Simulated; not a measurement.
# SCH4, BLYP: a self-consistent calculation at fixed positions

Program: an electronic-structure code (development build), plane waves with its own PAW datasets. The system is an isolated atom, molecule or cluster in a periodic box.

## Input

Lengths are in Å, energies in eV and positions fractional. Keys for the starting density, mixing and convergence are left out.

```yaml
crystal:
  lattice:
    - [12.596026, 0.0, 0.0]
    - [0.0, 11.230531, 0.0]
    - [0.0, 0.0, 11.166097]
  atoms:
    - { symbol: S, position: [0.45968693, 0.572010761, 0.572301698] }
    - { symbol: C, position: [0.554850272, 0.506074646, 0.489710873] }
    - { symbol: H, position: [0.379145049, 0.574755572, 0.476104473] }
    - { symbol: H, position: [0.620854951, 0.486045241, 0.556506812] }
    - { symbol: H, position: [0.577810641, 0.549474599, 0.427698302] }
    - { symbol: H, position: [0.519583181, 0.425244428, 0.455802164] }
kpoints:
  mp_grid: { grid: [1, 1, 1], shift: [0.0, 0.0, 0.0] }
magnetization:
  spin_polarized: false
scf:
  occupations: { method: fermi_dirac }
  lower_state_search: "off"
hamiltonian:
  pseudopotentials: { kind: paw }
  xc: blyp
basis:
  ecutwfc: 420
```

## Result

- Free energy: -1221.3747 eV per cell, -203.5624 eV per atom (its zero depends on the PAW datasets)
- Energy extrapolated to zero smearing: -1221.3747 eV per cell
- Valence electrons: 14
- k-points at the start of the run: 1
- Spin: not polarised

Electrons near each atom are the smooth valence density's integral over a sphere (radii in Å: S 1.32, C 1.06, H 0.66). The spheres may overlap, only waves up to 11 Å⁻¹ are summed, and the values aren't ionic charges.

| Atom | Electrons |
|---|---|
| S 1 | 5.72 |
| C 2 | 4.85 |
| H 3 | 0.67 |
| H 4 | 0.82 |
| H 5 | 1.18 |
| H 6 | 0.90 |

Long-wave Fourier components of the smooth valence density, as its integral over the cell times exp(-iG·r), in electrons:

| h k l | d, Å | Re | Im |
|---|---|---|---|
| 1 0 0 | 12.596 | -12.5 | 0.39 |
| 0 1 0 | 11.230 | -12.5 | 2.87 |
| 0 0 1 | 11.166 | -12.5 | 1.85 |
| 1 1 0 | 8.383 | 11.9 | -3.14 |
| 1 -1 0 | 8.383 | 10.3 | 1.96 |
| 1 0 1 | 8.356 | 11.8 | -2.17 |
| 1 0 -1 | 8.356 | 10.5 | 1.18 |
| 0 1 1 | 7.918 | 10.3 | -3.97 |
| 0 1 -1 | 7.918 | 12.2 | -0.94 |
| 1 1 1 | 6.704 | -10.3 | 4.46 |
| 1 1 -1 | 6.704 | -11.0 | 1.21 |
| 1 -1 1 | 6.704 | -10.7 | -0.40 |
| 1 -1 -1 | 6.704 | -7.79 | -2.62 |
| 2 0 0 | 6.298 | 8.62 | -0.73 |

This state isn't known to be the ground state.
